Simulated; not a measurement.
# Ca2Cu2O4, r2SCAN: a self-consistent calculation at fixed positions

Program: an electronic-structure code (development build), plane waves with its own PAW datasets. The cell matches entry 1525980 of the Crystallography Open Database, at 1.032 times its volume per atom.

## Input

Lengths are in Å, energies in eV and positions fractional. Keys for the starting density, mixing and convergence are left out.

```yaml
crystal:
  lattice:
    - [3.9387634, 3.9387634, 0.0]
    - [3.9387634, -3.9387634, 0.0]
    - [0.0, 0.0, 3.24541167]
  atoms:
    - { symbol: Ca, position: [0.0, 0.5, 0.5] }
    - { symbol: Ca, position: [0.5, 0.0, 0.5] }
    - { symbol: Cu, position: [0.0, 0.0, 0.0], spin: 1.0 }
    - { symbol: Cu, position: [0.5, 0.5, 0.0], spin: 1.0 }
    - { symbol: O, position: [0.25, 0.75, 0.0] }
    - { symbol: O, position: [0.75, 0.25, 0.0] }
    - { symbol: O, position: [0.25, 0.25, 0.0] }
    - { symbol: O, position: [0.75, 0.75, 0.0] }
kpoints:
  mp_grid: { grid: [3, 3, 6], shift: [0.5, 0.5, 0.0] }
magnetization:
  spin_polarized: true
scf:
  occupations: { method: fermi_dirac }
hamiltonian:
  pseudopotentials: { kind: paw }
  xc: r2scan
total_charge: -2
basis:
  ecutwfc: 500
```

## Result

- Free energy: -19163.6731 eV per cell, -2395.4591 eV per atom (its zero depends on the PAW datasets)
- Energy extrapolated to zero smearing: -19163.6388 eV per cell
- Valence electrons: 84
- k-points at the start of the run: 12
- Spin: collinear
- Total spin moment of the cell: about 0.3 μB

Electrons near each atom are the smooth valence density's integral over a sphere (radii in Å: Ca 1.40, Cu 1.40, O 0.95). The spheres may overlap, only waves up to 11 Å⁻¹ are summed, and the values aren't ionic charges. The spin moments are the program's own, from other spheres that don't overlap.

| Atom | Electrons | Spin moment, μB |
|---|---|---|
| Ca 1 | 8.61 | 0.00 |
| Ca 2 | 8.61 | 0.00 |
| Cu 3 | 19.35 | 0.10 |
| Cu 4 | 19.35 | 0.10 |
| O 5 | 5.77 | 0.03 |
| O 6 | 5.77 | 0.03 |
| O 7 | 5.77 | 0.03 |
| O 8 | 5.77 | 0.03 |

Long-wave Fourier components of the smooth valence density, as its integral over the cell times exp(-iG·r), in electrons:

| h k l | d, Å | Re | Im |
|---|---|---|---|
| 1 1 0 | 3.939 | 18.6 | 0.00 |
| 1 -1 0 | 3.939 | 18.6 | 0.00 |
| 0 0 1 | 3.245 | 37.2 | 0.00 |
| 2 0 0 | 2.785 | 21.4 | 0.00 |
| 0 2 0 | 2.785 | 21.4 | 0.00 |
| 1 1 1 | 2.505 | 36.1 | 0.00 |
| 1 1 -1 | 2.505 | 36.1 | 0.00 |
| 1 -1 1 | 2.505 | 36.1 | 0.00 |
| 1 -1 -1 | 2.505 | 36.1 | 0.00 |
| 0 2 1 | 2.114 | 3.02 | 0.00 |
| 0 2 -1 | 2.114 | 3.02 | 0.00 |
| 2 0 1 | 2.114 | 3.02 | 0.00 |
| 2 0 -1 | 2.114 | 3.02 | 0.00 |
| 2 2 0 | 1.969 | 41.7 | 0.00 |

This state isn't known to be the ground state.
